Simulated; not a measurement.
# C4O8, a composed functional: a self-consistent calculation at fixed positions

Program: an electronic-structure code (development build), plane waves with its own PAW datasets. The cell is strained, with displaced atoms. It was generated, and needn't be a real material.

## Input

Lengths are in Å, energies in eV and positions fractional. Keys for the starting density, mixing and convergence are left out.

```yaml
crystal:
  lattice:
    - [5.74530909, -0.00215205, -0.00084541]
    - [-0.00215205, 5.74053719, -0.00265755]
    - [-0.00084541, -0.00265755, 5.73952476]
  atoms:
    - { symbol: C, position: [0.00188379, 0.99791785, 0.99720665] }
    - { symbol: C, position: [0.49797644, 0.00085583, 0.50175306] }
    - { symbol: C, position: [0.49883557, 0.50376245, 0.00523888] }
    - { symbol: C, position: [0.0002159, 0.49626485, 0.5016297] }
    - { symbol: O, position: [0.11154837, 0.10630098, 0.10827107] }
    - { symbol: O, position: [0.38893384, 0.89229508, 0.61109442] }
    - { symbol: O, position: [0.61151523, 0.39172959, 0.88983798] }
    - { symbol: O, position: [0.88939989, 0.60872453, 0.39265954] }
    - { symbol: O, position: [0.89321139, 0.8913842, 0.88246587] }
    - { symbol: O, position: [0.60888981, 0.11050747, 0.38729114] }
    - { symbol: O, position: [0.3869108, 0.60352964, 0.10893215] }
    - { symbol: O, position: [0.11571911, 0.39341873, 0.60145558] }
kpoints:
  mp_grid: { grid: [3, 3, 3], shift: [0.0, 0.0, 0.0] }
magnetization:
  spin_polarized: false
scf:
  occupations: { method: tetrahedron }
  lower_state_search: "off"
hamiltonian:
  pseudopotentials: { kind: paw }
  xc: { exchange: b88, correlation: lyp }
basis:
  ecutwfc: 420
```

## Result

- Free energy: -5555.1208 eV per cell, -462.9267 eV per atom (its zero depends on the PAW datasets)
- Valence electrons: 64
- k-points at the start of the run: 14
- Spin: not polarised

Electrons near each atom are the smooth valence density's integral over a sphere (radii in Å: C 1.06, O 0.95). The spheres may overlap, only waves up to 11 Å⁻¹ are summed, and the values aren't ionic charges.

| Atom | Electrons |
|---|---|
| C 1 | 6.81 |
| C 2 | 6.74 |
| C 3 | 6.87 |
| C 4 | 6.96 |
| O 5 | 6.17 |
| O 6 | 6.18 |
| O 7 | 6.10 |
| O 8 | 6.15 |
| O 9 | 6.16 |
| O 10 | 6.13 |
| O 11 | 6.26 |
| O 12 | 6.24 |

Long-wave Fourier components of the smooth valence density, as its integral over the cell times exp(-iG·r), in electrons:

| h k l | d, Å | Re | Im |
|---|---|---|---|
| 1 0 0 | 5.745 | 0.00 | -0.42 |
| 0 1 0 | 5.740 | -0.14 | -0.08 |
| 0 0 1 | 5.739 | -0.28 | 0.10 |
| 1 -1 0 | 4.062 | 0.17 | -0.42 |
| 1 0 -1 | 4.061 | 0.00 | -0.21 |
| 0 1 -1 | 4.061 | 0.56 | -0.35 |
| 1 0 1 | 4.060 | -0.30 | 0.15 |
| 1 1 0 | 4.059 | 0.15 | 0.32 |
| 0 1 1 | 4.057 | -0.30 | 0.45 |
| 1 -1 1 | 3.317 | 26.2 | 0.05 |
| 1 1 -1 | 3.316 | 26.4 | -0.35 |
| 1 -1 -1 | 3.315 | 25.8 | -0.39 |
| 1 1 1 | 3.313 | 26.5 | 0.03 |
| 2 0 0 | 2.873 | 13.8 | -0.03 |

This state isn't known to be the ground state.
